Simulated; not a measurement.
# Rh4Si12, PBE: a self-consistent calculation at fixed positions

Program: an electronic-structure code (development build), plane waves with its own PAW datasets. The cell is a known structure type with other elements put in, then strained and with its atoms displaced. It was generated, and needn't be a real material.

## Input

Lengths are in Å, energies in eV and positions fractional. Keys for the starting density, mixing and convergence are left out.

```yaml
crystal:
  lattice:
    - [-3.914234, 3.967308, 3.949702]
    - [3.901637, -3.947299, 3.917096]
    - [3.874551, 3.907616, -3.929693]
  atoms:
    - { symbol: Rh, position: [0.488364, 0.496889, 0.503719] }
    - { symbol: Rh, position: [0.992407, 0.005122, 0.501567] }
    - { symbol: Rh, position: [0.497428, 0.011394, 0.012652] }
    - { symbol: Rh, position: [0.996586, 0.500203, 0.000853] }
    - { symbol: Si, position: [0.498955, 0.135328, 0.333578] }
    - { symbol: Si, position: [0.809075, 0.134475, 0.647625] }
    - { symbol: Si, position: [0.493737, 0.845364, 0.657541] }
    - { symbol: Si, position: [0.191235, 0.8604, 0.339016] }
    - { symbol: Si, position: [0.352844, 0.503512, 0.152912] }
    - { symbol: Si, position: [0.656231, 0.812326, 0.149171] }
    - { symbol: Si, position: [0.669659, 0.509547, 0.848282] }
    - { symbol: Si, position: [0.334386, 0.189983, 0.845463] }
    - { symbol: Si, position: [0.156849, 0.335159, 0.496813] }
    - { symbol: Si, position: [0.162946, 0.656482, 0.823799] }
    - { symbol: Si, position: [0.854767, 0.652113, 0.49228] }
    - { symbol: Si, position: [0.846117, 0.353354, 0.194804] }
kpoints:
  mp_grid: { grid: [3, 3, 3], shift: [0.5, 0.0, 0.5] }
magnetization:
  spin_polarized: false
scf:
  occupations: { method: fermi_dirac }
  lower_state_search: "off"
hamiltonian:
  pseudopotentials: { kind: paw }
  xc: pbe
basis:
  ecutwfc: 420
```

## Result

- Free energy: -33236.0100 eV per cell, -2077.2506 eV per atom (its zero depends on the PAW datasets)
- Energy extrapolated to zero smearing: -33235.8556 eV per cell
- Valence electrons: 116
- k-points at the start of the run: 14
- Spin: not polarised

Electrons near each atom are the smooth valence density's integral over a sphere (radii in Å: Rh 1.40, Si 1.40). The spheres may overlap, only waves up to 11 Å⁻¹ are summed, and the values aren't ionic charges.

| Atom | Electrons |
|---|---|
| Rh 1 | 17.23 |
| Rh 2 | 17.52 |
| Rh 3 | 17.47 |
| Rh 4 | 17.35 |
| Si 5 | 4.19 |
| Si 6 | 4.08 |
| Si 7 | 3.80 |
| Si 8 | 3.84 |
| Si 9 | 3.79 |
| Si 10 | 3.92 |
| Si 11 | 3.94 |
| Si 12 | 3.87 |
| Si 13 | 4.06 |
| Si 14 | 3.87 |
| Si 15 | 3.73 |
| Si 16 | 3.95 |

Long-wave Fourier components of the smooth valence density, as its integral over the cell times exp(-iG·r), in electrons:

| h k l | d, Å | Re | Im |
|---|---|---|---|
| 1 0 0 | 5.580 | -3.22 | -0.48 |
| 1 -1 0 | 5.561 | -3.24 | 0.38 |
| 0 1 -1 | 5.551 | -3.82 | 1.51 |
| 1 0 -1 | 5.539 | -3.84 | -0.67 |
| 0 1 0 | 5.521 | -2.71 | -1.36 |
| 0 0 1 | 5.505 | -3.01 | -1.28 |
| 1 -1 1 | 3.937 | -50.0 | -1.40 |
| 1 1 -1 | 3.933 | -49.3 | -2.54 |
| 1 -1 -1 | 3.888 | -48.6 | -5.09 |
| 2 -1 0 | 3.226 | -1.41 | 0.15 |
| 2 0 -1 | 3.220 | -1.73 | -1.15 |
| 1 -2 1 | 3.211 | -1.77 | -1.69 |
| 2 -1 -1 | 3.204 | -1.65 | 1.77 |
| 0 2 -1 | 3.203 | -2.07 | -0.49 |

This state isn't known to be the ground state.
